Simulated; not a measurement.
# TlNiDy2O5, PBE: a self-consistent calculation at fixed positions

Program: an electronic-structure code (development build), plane waves with its own PAW datasets. The cell is a known structure type with other elements put in, then strained and with its atoms displaced. It was generated, and needn't be a real material.

## Input

Lengths are in Å, energies in eV and positions fractional. Keys for the starting density, mixing and convergence are left out.

```yaml
crystal:
  lattice:
    - [-0.068906, 5.598383, -0.203809]
    - [3.667066, -0.045003, 0.007448]
    - [1.787875, 2.976936, -5.763432]
  atoms:
    - { symbol: Tl, position: [0.010425, 0.003693, 0.991802] }
    - { symbol: Ni, position: [0.487342, 0.506616, 0.005286] }
    - { symbol: Dy, position: [0.705118, 0.183377, 0.595113] }
    - { symbol: Dy, position: [0.307948, 0.790486, 0.405894] }
    - { symbol: O, position: [0.108819, 0.354147, 0.298718] }
    - { symbol: O, position: [0.602841, 0.356443, 0.281556] }
    - { symbol: O, position: [0.900497, 0.676618, 0.693614] }
    - { symbol: O, position: [0.413614, 0.671446, 0.692353] }
    - { symbol: O, position: [0.517504, 0.005384, 0.994654] }
kpoints:
  mp_grid: { grid: [4, 5, 3], shift: [0.0, 0.0, 0.0] }
magnetization:
  spin_polarized: false
scf:
  occupations: { method: fermi_dirac }
  lower_state_search: "off"
hamiltonian:
  pseudopotentials: { kind: paw }
  xc: pbe
basis:
  ecutwfc: 420
```

## Result

- Free energy: -41329.5363 eV per cell, -4592.1707 eV per atom (its zero depends on the PAW datasets)
- Energy extrapolated to zero smearing: -41328.8466 eV per cell
- Valence electrons: 101
- k-points at the start of the run: 31
- Spin: not polarised

Electrons near each atom are the smooth valence density's integral over a sphere (radii in Å: Tl 1.40, Ni 1.38, Dy 1.40, O 0.95). The spheres may overlap, only waves up to 11 Å⁻¹ are summed, and the values aren't ionic charges.

| Atom | Electrons |
|---|---|
| Tl 1 | 11.19 |
| Ni 2 | 18.21 |
| Dy 3 | 18.14 |
| Dy 4 | 18.14 |
| O 5 | 5.65 |
| O 6 | 5.60 |
| O 7 | 5.64 |
| O 8 | 5.64 |
| O 9 | 5.75 |

Long-wave Fourier components of the smooth valence density, as its integral over the cell times exp(-iG·r), in electrons:

| h k l | d, Å | Re | Im |
|---|---|---|---|
| 0 0 1 | 5.654 | -2.46 | -0.06 |
| 1 0 1 | 5.157 | -20.9 | 0.24 |
| 1 0 0 | 4.872 | -21.9 | -0.67 |
| 0 1 0 | 3.490 | -2.85 | 1.98 |
| 0 1 1 | 3.485 | -6.95 | 2.33 |
| 1 0 2 | 3.234 | 10.6 | -0.29 |
| 1 -1 0 | 3.100 | -8.81 | 4.93 |
| 1 1 1 | 3.031 | -8.62 | -0.70 |
| 1 0 -1 | 3.026 | 9.39 | -2.26 |
| 0 0 2 | 2.827 | 18.8 | -1.50 |
| 2 0 1 | 2.793 | 30.2 | -1.24 |
| 1 -1 1 | 2.768 | 34.0 | -1.32 |
| 1 1 2 | 2.713 | 34.8 | -0.09 |
| 1 -1 -1 | 2.671 | 33.7 | -1.18 |

This state isn't known to be the ground state.
